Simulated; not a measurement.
# SmCuGa3, PBE: a self-consistent calculation at fixed positions

Program: an electronic-structure code (development build), plane waves with its own PAW datasets. The cell is strained, with displaced atoms. It was generated, and needn't be a real material.

## Input

Lengths are in Å, energies in eV and positions fractional. Keys for the starting density, mixing and convergence are left out.

```yaml
crystal:
  lattice:
    - [0.007067, 4.07751, -0.077425]
    - [4.330178, 0.007067, 0.037032]
    - [2.121455, 2.140905, -5.316563]
  atoms:
    - { symbol: Sm, position: [0.144872, 0.142984, 0.700698], spin: 1.26 }
    - { symbol: Cu, position: [0.516222, 0.502946, 0.951613], spin: 1.26 }
    - { symbol: Ga, position: [0.904558, 0.431022, 0.174457], spin: 1.26 }
    - { symbol: Ga, position: [0.400601, 0.883772, 0.205578], spin: 1.26 }
    - { symbol: Ga, position: [0.75846, 0.747016, 0.515016], spin: 1.26 }
kpoints:
  mp_grid: { grid: [5, 5, 4], shift: [0.5, 0.0, 0.0] }
magnetization:
  spin_polarized: true
scf:
  occupations: { method: methfessel_paxton, width: 0.0393 }
  lower_state_search: "off"
hamiltonian:
  pseudopotentials: { kind: paw }
  xc: pbe
basis:
  ecutwfc: 420
```

## Result

- Free energy: -26220.8553 eV per cell, -5244.1711 eV per atom (its zero depends on the PAW datasets)
- Valence electrons: 74
- Spin: collinear
- Total spin moment of the cell: about 5.8 μB

Electrons near each atom are the smooth valence density's integral over a sphere (radii in Å: Sm 1.40, Cu 1.40, Ga 1.40). The spheres may overlap, only waves up to 11 Å⁻¹ are summed, and the values aren't ionic charges. The spin moments are the program's own, from other spheres that don't overlap.

| Atom | Electrons | Spin moment, μB |
|---|---|---|
| Sm 1 | 13.74 | 5.56 |
| Cu 2 | 18.84 | 0.00 |
| Ga 3 | 12.11 | 0.00 |
| Ga 4 | 12.14 | -0.01 |
| Ga 5 | 12.22 | -0.01 |

Long-wave Fourier components of the smooth valence density, as its integral over the cell times exp(-iG·r), in electrons:

| h k l | d, Å | Re | Im |
|---|---|---|---|
| 0 0 1 | 5.293 | 9.62 | -2.60 |
| 0 1 0 | 4.032 | -11.3 | 4.71 |
| 0 1 1 | 3.983 | -9.67 | -4.99 |
| 1 0 1 | 3.852 | -10.2 | -3.10 |
| 1 0 0 | 3.756 | -8.72 | 3.26 |
| 1 1 1 | 2.973 | 13.7 | 2.11 |
| 1 -1 0 | 2.962 | 14.1 | -2.50 |
| 0 1 -1 | 2.759 | -23.9 | -7.87 |
| 1 0 2 | 2.719 | -14.6 | 3.25 |
| 0 1 2 | 2.712 | -18.4 | 3.09 |
| 0 0 2 | 2.647 | 1.24 | -9.52 |
| 1 -1 1 | 2.629 | -3.71 | 26.6 |
| 1 0 -1 | 2.619 | -17.4 | -5.17 |
| 1 1 2 | 2.610 | -5.14 | 30.7 |

This state isn't known to be the ground state. An open f shell has many self-consistent states, and a run often ends in a higher one.
